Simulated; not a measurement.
# Se4Nb2Na2, PBE with spin-orbit coupling: a self-consistent calculation at fixed positions

Program: an electronic-structure code (development build), plane waves with its own PAW datasets. The cell is strained, with displaced atoms. It was generated, and needn't be a real material.

## Input

Lengths are in Å, energies in eV and positions fractional. Keys for the starting density, mixing and convergence are left out.

```yaml
crystal:
  lattice:
    - [1.744551, 2.839236, -0.046081]
    - [-1.896836, 2.927157, 0.055237]
    - [-0.447888, 0.023369, 15.751819]
  atoms:
    - { symbol: Se, position: [0.362731, 0.312716, 0.125768] }
    - { symbol: Se, position: [0.664629, 0.669905, 0.642818] }
    - { symbol: Se, position: [0.397873, 0.354416, 0.359388] }
    - { symbol: Se, position: [0.607792, 0.738456, 0.868106] }
    - { symbol: Nb, position: [0.966638, 0.973822, 0.240098], spin: 1, spin_axis: [-0.02842, 0.00148, 0.99959] }
    - { symbol: Nb, position: [0.991153, 0.009955, 0.743189], spin: 1, spin_axis: [-0.02842, 0.00148, 0.99959] }
    - { symbol: Na, position: [0.006555, 0.958994, 0.996705] }
    - { symbol: Na, position: [0.976427, 0.051847, 0.495789] }
kpoints:
  mp_grid: { grid: [6, 6, 2], shift: [0.0, 0.5, 0.0] }
magnetization:
  noncollinear: true
  spin_orbit: true
scf:
  occupations: { method: fermi_dirac }
hamiltonian:
  pseudopotentials: { kind: paw_fr }
  xc: pbe
basis:
  ecutwfc: 420
```

## Result

- Free energy: -33962.6676 eV per cell, -4245.3335 eV per atom (its zero depends on the PAW datasets)
- Energy extrapolated to zero smearing: -33962.6507 eV per cell
- Valence electrons: 108
- k-points at the start of the run: 72
- Spin: spinor wavefunctions, with every site's spin moment under 0.01 μB

Electrons near each atom are the smooth valence density's integral over a sphere (radii in Å: Se 1.40, Nb 1.40, Na 1.40). The spheres may overlap, only waves up to 11 Å⁻¹ are summed, and the values aren't ionic charges.

| Atom | Electrons |
|---|---|
| Se 1 | 15.17 |
| Se 2 | 15.27 |
| Se 3 | 15.09 |
| Se 4 | 15.09 |
| Nb 5 | 11.18 |
| Nb 6 | 11.32 |
| Na 7 | 8.39 |
| Na 8 | 8.31 |

Long-wave Fourier components of the smooth valence density, as its integral over the cell times exp(-iG·r), in electrons:

| h k l | d, Å | Re | Im |
|---|---|---|---|
| 0 0 1 | 15.733 | 2.17 | 0.52 |
| 0 0 2 | 7.867 | -14.1 | -1.58 |
| 0 0 3 | 5.244 | 3.24 | -1.97 |
| 0 0 4 | 3.933 | -16.9 | 3.72 |
| 0 0 5 | 3.147 | -7.34 | -1.54 |
| 0 1 0 | 3.146 | 9.71 | 2.04 |
| 0 1 1 | 3.114 | -24.1 | 7.33 |
| 0 1 -1 | 3.056 | 32.5 | 0.18 |
| 1 0 0 | 3.006 | -3.42 | 3.89 |
| 1 0 -1 | 2.978 | 20.6 | -5.41 |
| 0 1 2 | 2.971 | -0.86 | -1.19 |
| 1 0 1 | 2.928 | -23.3 | -2.78 |
| 1 1 0 | 2.881 | 9.17 | 4.74 |
| 0 1 -2 | 2.873 | 5.22 | -3.50 |

This state isn't known to be the ground state.
